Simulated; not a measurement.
# Sm2B4, PBE with spin-orbit coupling: a self-consistent calculation at fixed positions

Program: an electronic-structure code (development build), plane waves with its own PAW datasets. The cell matches entry 1510834 of the Crystallography Open Database, at 1.035 times its volume per atom.

## Input

Lengths are in Å, energies in eV and positions fractional. Keys for the starting density, mixing and convergence are left out.

```yaml
crystal:
  lattice:
    - [1.67414936, 2.89970761, 0.0]
    - [-1.67414936, 2.89970761, 4.06550227]
    - [3.34829871, 0.0, 4.06550227]
  atoms:
    - { symbol: Sm, position: [0.0, 0.0, 0.0], spin: 5, spin_axis: [0.5, 0.86603, 0.0] }
    - { symbol: Sm, position: [0.5, 0.5, 0.5], spin: 5, spin_axis: [0.5, 0.86603, 0.0] }
    - { symbol: B, position: [0.25, 0.4167, 0.0833] }
    - { symbol: B, position: [0.75, 0.9167, 0.5833] }
    - { symbol: B, position: [0.24995, 0.08335, 0.41665] }
    - { symbol: B, position: [0.74995, 0.58335, 0.91665] }
kpoints:
  mp_grid: { grid: [6, 4, 4], shift: [0.5, 0.0, 0.0] }
magnetization:
  noncollinear: true
  spin_orbit: true
scf:
  occupations: { method: gaussian, width: 0.0302 }
hamiltonian:
  pseudopotentials: { kind: paw_fr }
  xc: pbe
basis:
  ecutwfc: 420
```

## Result

- Free energy: -17131.1974 eV per cell, -2855.1996 eV per atom (its zero depends on the PAW datasets)
- Energy extrapolated to zero smearing: -17131.1942 eV per cell
- Valence electrons: 44
- k-points at the start of the run: 96
- Spin: spinor wavefunctions
- Total spin moment of the cell: about (-10.4, 4.6, -0.8) μB

Electrons near each atom are the smooth valence density's integral over a sphere (radii in Å: Sm 1.40, B 1.15). The spheres may overlap, only waves up to 11 Å⁻¹ are summed, and the values aren't ionic charges. The spin moments are the program's own, under a smooth weight round each atom that overlaps its neighbours', so an atom can show some of a neighbour's spin and they needn't add up to the total.

| Atom | Electrons | Spin moment (x, y, z), μB |
|---|---|---|
| Sm 1 | 13.90 | -4.66, 2.07, -0.34 |
| Sm 2 | 13.90 | -4.66, 2.07, -0.34 |
| B 3 | 2.84 | -0.02, 0.01, 0.00 |
| B 4 | 2.84 | -0.02, 0.01, 0.00 |
| B 5 | 2.84 | -0.02, 0.01, 0.00 |
| B 6 | 2.84 | -0.02, 0.01, 0.00 |

Long-wave Fourier components of the smooth valence density, as its integral over the cell times exp(-iG·r), in electrons:

| h k l | d, Å | Re | Im |
|---|---|---|---|
| 0 1 1 | 4.066 | 14.2 | 0.00 |
| 1 0 1 | 2.900 | 14.2 | 0.00 |
| 0 1 -1 | 2.900 | 14.2 | 0.00 |
| 1 1 0 | 2.900 | 14.2 | 0.00 |
| 1 -1 0 | 2.361 | 14.9 | 0.00 |
| 1 1 2 | 2.361 | 14.9 | 0.00 |
| 0 0 2 | 2.361 | 14.9 | 0.00 |
| 0 2 0 | 2.361 | 14.9 | 0.00 |
| 1 0 -1 | 2.361 | 14.9 | 0.00 |
| 1 2 1 | 2.361 | 14.9 | 0.00 |
| 0 2 2 | 2.033 | 12.3 | 0.00 |
| 1 -1 2 | 1.674 | 7.46 | 0.00 |
| 2 1 1 | 1.674 | 7.48 | 0.00 |
| 1 2 -1 | 1.674 | 7.46 | 0.00 |

This state isn't known to be the ground state. An open f shell has many self-consistent states, and a run often ends in a higher one.
